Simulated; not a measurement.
# K2H8B2, r2SCAN: a self-consistent calculation at fixed positions

Program: an electronic-structure code (development build), plane waves with its own PAW datasets. The cell matches entry 1533050 of the Crystallography Open Database, at 1.038 times its volume per atom.

## Input

Lengths are in Å, energies in eV and positions fractional. Keys for the starting density, mixing and convergence are left out.

```yaml
crystal:
  lattice:
    - [4.74249639, 0.0, 0.0]
    - [0.0, 4.74249639, 0.0]
    - [0.0, 0.0, 6.65332672]
  atoms:
    - { symbol: K, position: [0.75, 0.25, 0.25] }
    - { symbol: K, position: [0.25, 0.75, 0.75] }
    - { symbol: H, position: [0.25, 0.54, 0.144] }
    - { symbol: H, position: [0.96, 0.25, 0.644] }
    - { symbol: H, position: [0.25, 0.96, 0.144] }
    - { symbol: H, position: [0.54, 0.25, 0.644] }
    - { symbol: H, position: [0.75, 0.46, 0.856] }
    - { symbol: H, position: [0.46, 0.75, 0.356] }
    - { symbol: H, position: [0.75, 0.04, 0.856] }
    - { symbol: H, position: [0.04, 0.75, 0.356] }
    - { symbol: B, position: [0.75, 0.25, 0.75] }
    - { symbol: B, position: [0.25, 0.75, 0.25] }
kpoints:
  mp_grid: { grid: [4, 4, 3], shift: [0.5, 0.5, 0.5] }
magnetization:
  spin_polarized: false
scf:
  occupations: { method: fermi_dirac }
  lower_state_search: "off"
hamiltonian:
  pseudopotentials: { kind: paw }
  xc: r2scan
basis:
  ecutwfc: 500
```

## Result

- Free energy: -3531.0760 eV per cell, -294.2563 eV per atom (its zero depends on the PAW datasets)
- Energy extrapolated to zero smearing: -3531.0760 eV per cell
- Valence electrons: 32
- k-points at the start of the run: 6
- Spin: not polarised

Electrons near each atom are the smooth valence density's integral over a sphere (radii in Å: K 1.40, H 0.66, B 1.15). The spheres may overlap, only waves up to 11 Å⁻¹ are summed, and the values aren't ionic charges.

| Atom | Electrons |
|---|---|
| K 1 | 7.81 |
| K 2 | 7.81 |
| H 3 | 0.79 |
| H 4 | 0.79 |
| H 5 | 0.79 |
| H 6 | 0.79 |
| H 7 | 0.79 |
| H 8 | 0.79 |
| H 9 | 0.79 |
| H 10 | 0.79 |
| B 11 | 3.56 |
| B 12 | 3.56 |

Long-wave Fourier components of the smooth valence density, as its integral over the cell times exp(-iG·r), in electrons:

| h k l | d, Å | Re | Im |
|---|---|---|---|
| 0 1 1 | 3.862 | -4.99 | 0.00 |
| 0 1 -1 | 3.862 | 4.99 | 0.00 |
| 1 0 1 | 3.862 | 4.99 | 0.00 |
| 1 0 -1 | 3.862 | -4.99 | 0.00 |
| 1 1 0 | 3.353 | 16.0 | 0.00 |
| 1 -1 0 | 3.353 | -16.0 | 0.00 |
| 0 0 2 | 3.327 | -15.9 | 0.00 |
| 0 1 2 | 2.723 | -1.96 | 0.00 |
| 0 1 -2 | 2.723 | 1.96 | 0.00 |
| 1 0 2 | 2.723 | -1.96 | 0.00 |
| 1 0 -2 | 2.723 | 1.96 | 0.00 |
| 0 2 0 | 2.371 | -9.75 | 0.00 |
| 2 0 0 | 2.371 | -9.75 | 0.00 |
| 1 1 2 | 2.362 | -9.67 | 0.00 |

This state isn't known to be the ground state.
